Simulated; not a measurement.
# BH2, a composed functional: a self-consistent calculation at fixed positions

Program: an electronic-structure code (development build), plane waves with its own PAW datasets. The system is an isolated atom, molecule or cluster in a periodic box.

## Input

Lengths are in Å, energies in eV and positions fractional. Keys for the starting density, mixing and convergence are left out.

```yaml
crystal:
  lattice:
    - [8.981693, 0.0, 0.0]
    - [0.0, 10.216694, 0.0]
    - [0.0, 0.0, 9.263902]
  atoms:
    - { symbol: B, position: [0.527961181, 0.531936667, 0.453181678], spin: 1.0 }
    - { symbol: H, position: [0.528995291, 0.419111804, 0.4516406] }
    - { symbol: H, position: [0.471004709, 0.580888196, 0.5483594] }
kpoints:
  mp_grid: { grid: [1, 1, 1], shift: [0.0, 0.0, 0.0] }
magnetization:
  spin_polarized: true
scf:
  occupations: { method: gaussian, width: 0.0236 }
hamiltonian:
  pseudopotentials: { kind: paw }
  xc: { exchange: { b88: 0.6, slater: 0.4 }, correlation: pbesol }
basis:
  ecutwfc: 420
```

## Result

- Free energy: -180.2000 eV per cell, -60.0667 eV per atom (its zero depends on the PAW datasets)
- Energy extrapolated to zero smearing: -180.2000 eV per cell
- Valence electrons: 5
- k-points at the start of the run: 1
- Spin: collinear
- Total spin moment of the cell: about 1.0 μB

Electrons near each atom are the smooth valence density's integral over a sphere (radii in Å: B 1.15, H 0.66). The spheres may overlap, only waves up to 11 Å⁻¹ are summed, and the values aren't ionic charges. The spin moments are the program's own, from other spheres that don't overlap.

| Atom | Electrons | Spin moment, μB |
|---|---|---|
| B 1 | 2.82 | 0.10 |
| H 2 | 0.81 | 0.01 |
| H 3 | 0.83 | 0.01 |

Long-wave Fourier components of the smooth valence density, as its integral over the cell times exp(-iG·r), in electrons:

| h k l | d, Å | Re | Im |
|---|---|---|---|
| 0 1 0 | 10.217 | -4.37 | 0.57 |
| 0 0 1 | 9.264 | -4.41 | -0.82 |
| 1 0 0 | 8.982 | -4.58 | 0.50 |
| 0 1 1 | 6.863 | 3.77 | 0.24 |
| 0 1 -1 | 6.863 | 3.97 | -1.22 |
| 1 1 0 | 6.746 | 4.08 | -0.96 |
| 1 -1 0 | 6.746 | 3.95 | 0.06 |
| 1 0 1 | 6.449 | 4.37 | 0.32 |
| 1 0 -1 | 6.449 | 3.76 | -1.13 |
| 1 1 1 | 5.453 | -3.79 | 0.20 |
| 1 1 -1 | 5.453 | -3.47 | 1.41 |
| 1 -1 1 | 5.453 | -3.87 | -0.76 |
| 1 -1 -1 | 5.453 | -3.12 | 0.61 |
| 0 2 0 | 5.108 | 2.87 | -0.84 |

This state isn't known to be the ground state.
